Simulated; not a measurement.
# SrO6B2Sn, PBE: a self-consistent calculation at fixed positions

Program: an electronic-structure code (development build), plane waves with its own PAW datasets. The cell is disordered. It was generated, and needn't be a real material.

## Input

Lengths are in Å, energies in eV and positions fractional. Keys for the starting density, mixing and convergence are left out.

```yaml
crystal:
  lattice:
    - [4.383906, 0.720072, -0.343084]
    - [0.150581, 5.28519, -0.596298]
    - [-0.264393, -0.833537, 5.692701]
  atoms:
    - { symbol: Sr, position: [0.765508, 0.370471, 0.365629] }
    - { symbol: O, position: [0.691634, 0.283397, 0.810595] }
    - { symbol: O, position: [0.614975, 0.641701, 0.001772] }
    - { symbol: O, position: [0.338357, 0.408236, 0.977771] }
    - { symbol: O, position: [0.329617, 0.110558, 0.746893] }
    - { symbol: O, position: [0.045161, 0.096061, 0.951169] }
    - { symbol: O, position: [0.307887, 0.403221, 0.651267] }
    - { symbol: B, position: [0.354856, 0.750928, 0.672015] }
    - { symbol: B, position: [0.828577, 0.789642, 0.797648] }
    - { symbol: Sn, position: [0.147272, 0.785605, 0.250253] }
kpoints:
  mp_grid: { grid: [4, 4, 3], shift: [0.0, 0.5, 0.5] }
magnetization:
  spin_polarized: false
scf:
  occupations: { method: fermi_dirac }
  lower_state_search: "off"
hamiltonian:
  pseudopotentials: { kind: paw }
  xc: pbe
basis:
  ecutwfc: 420
```

## Result

- Free energy: -13261.0911 eV per cell, -1326.1091 eV per atom (its zero depends on the PAW datasets)
- Energy extrapolated to zero smearing: -13260.9980 eV per cell
- Valence electrons: 66
- k-points at the start of the run: 24
- Spin: not polarised

Electrons near each atom are the smooth valence density's integral over a sphere (radii in Å: Sr 1.40, O 0.95, B 1.15, Sn 1.40). The spheres may overlap, only waves up to 11 Å⁻¹ are summed, and the values aren't ionic charges.

| Atom | Electrons |
|---|---|
| Sr 1 | 8.06 |
| O 2 | 5.33 |
| O 3 | 5.42 |
| O 4 | 5.45 |
| O 5 | 5.41 |
| O 6 | 5.37 |
| O 7 | 5.47 |
| B 8 | 2.40 |
| B 9 | 2.17 |
| Sn 10 | 12.14 |

Long-wave Fourier components of the smooth valence density, as its integral over the cell times exp(-iG·r), in electrons:

| h k l | d, Å | Re | Im |
|---|---|---|---|
| 0 0 1 | 5.540 | 9.35 | 4.35 |
| 0 1 0 | 5.071 | -6.90 | -3.58 |
| 1 0 0 | 4.347 | -1.11 | -8.54 |
| 0 1 -1 | 4.272 | -13.0 | -0.65 |
| 1 1 0 | 3.612 | 14.1 | -0.49 |
| 1 0 -1 | 3.598 | -2.12 | 9.80 |
| 1 1 -1 | 3.445 | 3.38 | 8.59 |
| 0 1 1 | 3.368 | 14.8 | 1.92 |
| 1 0 1 | 3.266 | 0.02 | -9.95 |
| 1 -1 0 | 3.057 | 4.48 | -8.83 |
| 0 0 2 | 2.770 | -6.09 | 5.53 |
| 1 -1 1 | 2.761 | 6.45 | 12.1 |
| 1 1 1 | 2.730 | 0.58 | -11.6 |
| 0 1 -2 | 2.713 | -11.7 | -3.81 |

This state isn't known to be the ground state.
